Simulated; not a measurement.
# Y2Co2O3Te2, r2SCAN: a self-consistent calculation at fixed positions

Program: an electronic-structure code (development build), plane waves with its own PAW datasets. The cell is a known structure type with other elements put in, then strained and with its atoms displaced. It was generated, and needn't be a real material.

## Input

Lengths are in Å, energies in eV and positions fractional. Keys for the starting density, mixing and convergence are left out.

```yaml
crystal:
  lattice:
    - [-0.000931, 3.967608, -0.094587]
    - [4.014233, -0.000931, -0.07998]
    - [2.18769, 2.19744, -9.007142]
  atoms:
    - { symbol: "Y", position: [0.732725, 0.662975, 0.613759] }
    - { symbol: "Y", position: [0.335296, 0.30405, 0.340845] }
    - { symbol: Co, position: [0.025722, 0.546224, 0.98428] }
    - { symbol: Co, position: [0.489941, 0.017673, 3.5e-05] }
    - { symbol: O, position: [0.223111, 0.749109, 0.504966] }
    - { symbol: O, position: [0.710323, 0.229827, 0.515726] }
    - { symbol: O, position: [0.469905, 0.525729, 0.018492] }
    - { symbol: Te, position: [0.102701, 0.057831, 0.809917] }
    - { symbol: Te, position: [0.923362, 0.916214, 0.196328] }
kpoints:
  mp_grid: { grid: [5, 5, 2], shift: [0.5, 0.0, 0.5] }
magnetization:
  spin_polarized: false
scf:
  occupations: { method: fermi_dirac, width: 0.0651 }
  lower_state_search: "off"
hamiltonian:
  pseudopotentials: { kind: paw }
  xc: r2scan
basis:
  ecutwfc: 500
```

## Result

- Free energy: -33684.5546 eV per cell, -3742.7283 eV per atom (its zero depends on the PAW datasets)
- Energy extrapolated to zero smearing: -33684.5396 eV per cell
- Valence electrons: 106
- k-points at the start of the run: 25
- Spin: not polarised

Electrons near each atom are the smooth valence density's integral over a sphere (radii in Å: Y 1.40, Co 1.39, O 0.95, Te 1.40). The spheres may overlap, only waves up to 11 Å⁻¹ are summed, and the values aren't ionic charges.

| Atom | Electrons |
|---|---|
| Y 1 | 9.24 |
| Y 2 | 8.77 |
| Co 3 | 17.10 |
| Co 4 | 16.92 |
| O 5 | 5.78 |
| O 6 | 5.72 |
| O 7 | 5.71 |
| Te 8 | 14.40 |
| Te 9 | 14.42 |

Long-wave Fourier components of the smooth valence density, as its integral over the cell times exp(-iG·r), in electrons:

| h k l | d, Å | Re | Im |
|---|---|---|---|
| 0 0 1 | 8.907 | 24.3 | -0.32 |
| 0 0 2 | 4.453 | 24.3 | 0.35 |
| 0 1 1 | 3.948 | 6.26 | 2.17 |
| 1 0 1 | 3.909 | 6.30 | -3.57 |
| 0 1 0 | 3.880 | 11.0 | 4.43 |
| 1 0 0 | 3.831 | 9.48 | -4.78 |
| 0 1 2 | 3.388 | -2.31 | 5.58 |
| 1 0 2 | 3.372 | 1.19 | 1.47 |
| 0 1 -1 | 3.264 | 4.60 | 3.06 |
| 1 0 -1 | 3.227 | 1.49 | -8.84 |
| 0 0 3 | 2.969 | 11.2 | 8.73 |
| 1 -1 0 | 2.822 | -2.29 | -9.43 |
| 1 1 1 | 2.817 | -0.99 | 2.61 |
| 1 1 2 | 2.735 | -13.9 | 2.98 |

This state isn't known to be the ground state.
